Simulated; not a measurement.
# CrF6MgSn4Ta4O12, r2SCAN +U: a self-consistent calculation at fixed positions

Program: an electronic-structure code (development build), plane waves with its own PAW datasets. The cell is a stack of two films. It was generated, and needn't be a real material.

## Input

Lengths are in Å, energies in eV and positions fractional. Keys for the starting density, mixing and convergence are left out.

```yaml
crystal:
  lattice:
    - [5.343258, -0.000441, 0.000381]
    - [-2.672019, 4.736673, -0.000338]
    - [0.001013, -0.000442, 14.189519]
  atoms:
    - { symbol: Cr, position: [0.828596, 0.470731, 0.011832] }
    - { symbol: F, position: [0.576606, 0.162053, 0.08964] }
    - { symbol: F, position: [0.370943, 0.965748, 0.265888] }
    - { symbol: F, position: [0.934111, 0.032905, 0.200937] }
    - { symbol: F, position: [0.450321, 0.488091, 0.228605] }
    - { symbol: F, position: [0.644406, 0.665538, 0.0585] }
    - { symbol: F, position: [0.096077, 0.623059, 0.119589] }
    - { symbol: Mg, position: [0.517977, 0.822222, 0.160706] }
    - { symbol: Sn, position: [0.110989, 0.232087, 0.342105] }
    - { symbol: Sn, position: [0.753693, 0.565773, 0.520121] }
    - { symbol: Sn, position: [0.426134, 0.898175, 0.680183] }
    - { symbol: Sn, position: [0.115298, 0.224763, 0.853322] }
    - { symbol: Ta, position: [0.436437, 0.89739, 0.43139] }
    - { symbol: Ta, position: [0.104904, 0.230045, 0.598316] }
    - { symbol: Ta, position: [0.767739, 0.552594, 0.769271] }
    - { symbol: Ta, position: [0.426833, 0.906078, 0.933374] }
    - { symbol: O, position: [0.587458, 0.714131, 0.349378] }
    - { symbol: O, position: [0.267999, 0.062328, 0.512191] }
    - { symbol: O, position: [0.950313, 0.406507, 0.680506] }
    - { symbol: O, position: [0.606871, 0.735256, 0.849185] }
    - { symbol: O, position: [0.102347, 0.737375, 0.34682] }
    - { symbol: O, position: [0.754831, 0.068334, 0.514018] }
    - { symbol: O, position: [0.425779, 0.387896, 0.677156] }
    - { symbol: O, position: [0.07733, 0.735049, 0.847066] }
    - { symbol: O, position: [0.588958, 0.229107, 0.342117] }
    - { symbol: O, position: [0.269404, 0.56251, 0.51457] }
    - { symbol: O, position: [0.926819, 0.893079, 0.686897] }
    - { symbol: O, position: [0.595967, 0.227715, 0.850651] }
kpoints:
  mp_grid: { grid: [4, 4, 2], shift: [0.0, 0.0, 0.0] }
magnetization:
  spin_polarized: false
scf:
  occupations: { method: fermi_dirac, width: 0.0511 }
  lower_state_search: "off"
hamiltonian:
  pseudopotentials: { kind: paw }
  xc: r2scan
  hubbard: { projectors: atomic, sites: [{ species: Cr, l: d, u_eff: 6.34 }] }
basis:
  ecutwfc: 500
```

## Result

- Free energy: -80917.1396 eV per cell, -2889.8978 eV per atom (its zero depends on the PAW datasets)
- Energy extrapolated to zero smearing: -80917.1084 eV per cell
- Valence electrons: 246
- k-points at the start of the run: 20
- Spin: not polarised

Electrons near each atom are the smooth valence density's integral over a sphere (radii in Å: Cr 1.40, F 0.96, Mg 1.40, Sn 1.40, Ta 1.40, O 0.95). The spheres may overlap, only waves up to 11 Å⁻¹ are summed, and the values aren't ionic charges.

| Atom | Electrons |
|---|---|
| Cr 1 | 13.44 |
| F 2 | 6.76 |
| F 3 | 6.69 |
| F 4 | 6.72 |
| F 5 | 6.73 |
| F 6 | 6.78 |
| F 7 | 6.72 |
| Mg 8 | 9.85 |
| Sn 9 | 11.90 |
| Sn 10 | 11.96 |
| Sn 11 | 11.95 |
| Sn 12 | 12.11 |
| Ta 13 | 12.32 |
| Ta 14 | 12.18 |
| Ta 15 | 12.34 |
| Ta 16 | 11.34 |
| O 17 | 5.61 |
| O 18 | 5.87 |
| O 19 | 5.86 |
| O 20 | 5.78 |
| O 21 | 5.58 |
| O 22 | 5.87 |
| O 23 | 5.87 |
| O 24 | 5.87 |
| O 25 | 5.54 |
| O 26 | 5.84 |
| O 27 | 5.81 |
| O 28 | 5.85 |

Eigenvalues of the Hubbard occupation matrices (for one spin):

- Cr 1 3d: 0.10 0.20 0.22 0.97 0.98

Long-wave Fourier components of the smooth valence density, as its integral over the cell times exp(-iG·r), in electrons:

| h k l | d, Å | Re | Im |
|---|---|---|---|
| 0 0 1 | 14.190 | -13.3 | 9.54 |
| 0 0 2 | 7.095 | -4.46 | 4.06 |
| 0 1 0 | 4.737 | 2.40 | 8.75 |
| 0 0 3 | 4.730 | -4.50 | -0.56 |
| 1 -1 0 | 4.654 | -11.7 | -0.51 |
| 1 0 0 | 4.654 | -17.6 | 1.80 |
| 0 1 -1 | 4.493 | -16.3 | 17.7 |
| 0 1 1 | 4.493 | -3.43 | -1.07 |
| 1 -1 1 | 4.423 | -1.47 | -5.17 |
| 1 -1 -1 | 4.422 | -24.1 | -12.4 |
| 1 0 1 | 4.422 | -10.2 | 31.4 |
| 1 0 -1 | 4.422 | 2.43 | 3.48 |
| 0 1 -2 | 3.939 | -11.6 | -8.10 |
| 0 1 2 | 3.939 | -4.61 | 10.1 |

This state isn't known to be the ground state.
